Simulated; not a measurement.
# IrCd2Na2CsO6, PBE: a self-consistent calculation at fixed positions

Program: an electronic-structure code (development build), plane waves with its own PAW datasets. The cell is a crystal's, with a point defect. It was generated, and needn't be a real material.

## Input

Lengths are in Å, energies in eV and positions fractional. Keys for the starting density, mixing and convergence are left out.

```yaml
crystal:
  lattice:
    - [2.932705, 5.209072, -0.003117]
    - [3.125309, -5.320563, -0.087573]
    - [2.162127, -0.084381, -5.848013]
  atoms:
    - { symbol: Ir, position: [0.003006, 0.994121, 0.000413] }
    - { symbol: Cd, position: [0.662776, 0.32185, 0.011126] }
    - { symbol: Cd, position: [0.326787, 0.663052, 0.996551] }
    - { symbol: Na, position: [0.50091, 0.502888, 0.490814] }
    - { symbol: Na, position: [0.823826, 0.164206, 0.521127] }
    - { symbol: Cs, position: [0.167904, 0.828177, 0.502006] }
    - { symbol: O, position: [0.618673, 0.925063, 0.200299] }
    - { symbol: O, position: [0.061658, 0.363094, 0.801734] }
    - { symbol: O, position: [0.372711, 0.067045, 0.772125] }
    - { symbol: O, position: [0.928853, 0.632522, 0.223998] }
    - { symbol: O, position: [0.771628, 0.779231, 0.78435] }
    - { symbol: O, position: [0.215057, 0.211706, 0.1995] }
kpoints:
  mp_grid: { grid: [4, 4, 3], shift: [0.0, 0.0, 0.0] }
magnetization:
  spin_polarized: false
scf:
  occupations: { method: fermi_dirac }
  lower_state_search: "off"
hamiltonian:
  pseudopotentials: { kind: paw }
  xc: pbe
basis:
  ecutwfc: 420
```

## Result

- Free energy: -40488.2240 eV per cell, -3374.0187 eV per atom (its zero depends on the PAW datasets)
- Energy extrapolated to zero smearing: -40488.1011 eV per cell
- Valence electrons: 120
- k-points at the start of the run: 26
- Spin: not polarised

Electrons near each atom are the smooth valence density's integral over a sphere (radii in Å: Ir 1.40, Cd 1.40, Na 1.40, Cs 1.40, O 0.95). The spheres may overlap, only waves up to 11 Å⁻¹ are summed, and the values aren't ionic charges.

| Atom | Electrons |
|---|---|
| Ir 1 | 15.62 |
| Cd 2 | 18.55 |
| Cd 3 | 18.55 |
| Na 4 | 8.25 |
| Na 5 | 8.24 |
| Cs 6 | 6.85 |
| O 7 | 5.51 |
| O 8 | 5.52 |
| O 9 | 5.51 |
| O 10 | 5.52 |
| O 11 | 5.51 |
| O 12 | 5.53 |

Long-wave Fourier components of the smooth valence density, as its integral over the cell times exp(-iG·r), in electrons:

| h k l | d, Å | Re | Im |
|---|---|---|---|
| 0 0 1 | 5.814 | 35.3 | -0.01 |
| 1 -1 0 | 5.262 | -0.07 | 1.16 |
| 0 1 0 | 5.038 | 1.38 | -1.31 |
| 1 0 0 | 4.918 | -0.43 | 1.29 |
| 0 1 1 | 4.635 | 1.18 | 2.05 |
| 1 0 1 | 4.496 | 1.32 | -2.12 |
| 1 -1 -1 | 3.931 | -1.77 | -0.48 |
| 1 -1 1 | 3.872 | -6.65 | -1.70 |
| 0 1 -1 | 3.308 | -2.06 | 0.30 |
| 1 0 -1 | 3.290 | -1.97 | -4.69 |
| 1 -2 0 | 3.019 | 18.7 | -2.77 |
| 1 1 1 | 3.001 | 17.3 | 1.18 |
| 0 1 2 | 2.977 | -11.8 | -7.18 |
| 2 -1 0 | 2.942 | 18.6 | -0.74 |

This state isn't known to be the ground state.
